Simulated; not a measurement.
# ThTe, PBE: a self-consistent calculation at fixed positions

Program: an electronic-structure code (development build), plane waves with its own PAW datasets. The cell is a known structure type with other elements put in, at an estimated volume. It was generated, and needn't be a real material.

## Input

Lengths are in Å, energies in eV and positions fractional. Keys for the starting density, mixing and convergence are left out.

```yaml
crystal:
  lattice:
    - [0.0, 3.169208, 3.169208]
    - [3.169208, 0.0, 3.169208]
    - [3.169208, 3.169208, 0.0]
  atoms:
    - { symbol: Th, position: [0.0, 0.0, 0.0] }
    - { symbol: Te, position: [0.5, 0.5, 0.5] }
kpoints:
  mp_grid: { grid: [5, 5, 5], shift: [0.0, 0.0, 0.0] }
magnetization:
  spin_polarized: false
scf:
  occupations: { method: methfessel_paxton, width: 0.1086 }
  lower_state_search: "off"
hamiltonian:
  pseudopotentials: { kind: paw }
  xc: pbe
basis:
  ecutwfc: 420
```

## Result

- Free energy: -20215.6094 eV per cell, -10107.8047 eV per atom (its zero depends on the PAW datasets)
- Energy extrapolated to zero smearing: -20215.6080 eV per cell
- Valence electrons: 28
- k-points at the start of the run: 10
- Spin: not polarised

Electrons near each atom are the smooth valence density's integral over a sphere (radii in Å: Th 1.40, Te 1.40). The spheres may overlap, only waves up to 11 Å⁻¹ are summed, and the values aren't ionic charges.

| Atom | Electrons |
|---|---|
| Th 1 | 8.55 |
| Te 2 | 14.31 |

Long-wave Fourier components of the smooth valence density, as the integral over the cell of the density times exp(-iG·r), in electrons:

| h k l | d, Å | Re | Im |
|---|---|---|---|
| 0 0 1 | 3.659 | -5.61 | 0.00 |
| 0 1 0 | 3.659 | -5.61 | 0.00 |
| 1 0 0 | 3.659 | -5.61 | 0.00 |
| 1 1 1 | 3.659 | -5.61 | 0.00 |
| 0 1 1 | 3.169 | 14.0 | 0.00 |
| 1 0 1 | 3.169 | 14.0 | 0.00 |
| 1 1 0 | 3.169 | 14.0 | 0.00 |
| 1 -1 0 | 2.241 | 8.67 | 0.00 |
| 0 1 -1 | 2.241 | 8.67 | 0.00 |
| 1 0 -1 | 2.241 | 8.67 | 0.00 |
| 1 2 1 | 2.241 | 8.67 | 0.00 |
| 2 1 1 | 2.241 | 8.67 | 0.00 |
| 1 1 2 | 2.241 | 8.67 | 0.00 |
| 0 2 1 | 1.911 | -4.73 | 0.00 |

This state isn't known to be the ground state.
